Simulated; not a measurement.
# Cs4Br4, PBE: a self-consistent calculation at fixed positions

Program: an electronic-structure code (development build), plane waves with its own PAW datasets. The cell is strained, with displaced atoms. It was generated, and needn't be a real material.

## Input

Lengths are in Å, energies in eV and positions fractional. Keys for the starting density, mixing and convergence are left out.

```yaml
crystal:
  lattice:
    - [8.396491, -0.001463, 0.000999]
    - [-0.001463, 8.397238, -0.000708]
    - [0.000499, -0.000354, 4.198007]
  atoms:
    - { symbol: Cs, position: [0.997932, 0.006581, 0.975338] }
    - { symbol: Cs, position: [0.012333, 0.510997, 0.984478] }
    - { symbol: Cs, position: [0.531465, 0.027514, 0.069657] }
    - { symbol: Cs, position: [0.476612, 0.46753, 0.906299] }
    - { symbol: Br, position: [0.261885, 0.25301, 0.518463] }
    - { symbol: Br, position: [0.29807, 0.734286, 0.570216] }
    - { symbol: Br, position: [0.708518, 0.225304, 0.449782] }
    - { symbol: Br, position: [0.78977, 0.765623, 0.564103] }
kpoints:
  mp_grid: { grid: [2, 2, 4], shift: [0.0, 0.0, 0.0] }
magnetization:
  spin_polarized: false
scf:
  occupations: { method: fermi_dirac, width: 0.0394 }
  lower_state_search: "off"
hamiltonian:
  pseudopotentials: { kind: paw }
  xc: pbe
basis:
  ecutwfc: 420
```

## Result

- Free energy: -33827.8165 eV per cell, -4228.4771 eV per atom (its zero depends on the PAW datasets)
- Energy extrapolated to zero smearing: -33827.8165 eV per cell
- Valence electrons: 64
- k-points at the start of the run: 12
- Spin: not polarised

Electrons near each atom are the smooth valence density's integral over a sphere (radii in Å: Cs 1.40, Br 1.40). The spheres may overlap, only waves up to 11 Å⁻¹ are summed, and the values aren't ionic charges.

| Atom | Electrons |
|---|---|
| Cs 1 | 6.71 |
| Cs 2 | 6.70 |
| Cs 3 | 6.77 |
| Cs 4 | 6.75 |
| Br 5 | 6.14 |
| Br 6 | 6.12 |
| Br 7 | 6.20 |
| Br 8 | 6.12 |

Long-wave Fourier components of the smooth valence density, as its integral over the cell times exp(-iG·r), in electrons:

| h k l | d, Å | Re | Im |
|---|---|---|---|
| 0 1 0 | 8.397 | 0.94 | -2.55 |
| 1 0 0 | 8.396 | -2.32 | -0.24 |
| 1 -1 0 | 5.939 | 0.40 | 0.65 |
| 1 1 0 | 5.936 | -0.12 | 9.04 |
| 0 2 0 | 4.199 | 0.93 | -2.02 |
| 2 0 0 | 4.198 | 2.70 | 2.12 |
| 0 0 1 | 4.198 | 1.03 | 4.79 |
| 1 -2 0 | 3.756 | 1.81 | 0.68 |
| 2 -1 0 | 3.756 | 5.17 | -1.65 |
| 1 0 1 | 3.755 | 5.11 | 0.81 |
| 0 1 -1 | 3.755 | 3.77 | 3.30 |
| 1 2 0 | 3.755 | 2.43 | -0.30 |
| 0 1 1 | 3.755 | -4.17 | -4.96 |
| 2 1 0 | 3.755 | -6.23 | -3.24 |

This state isn't known to be the ground state.
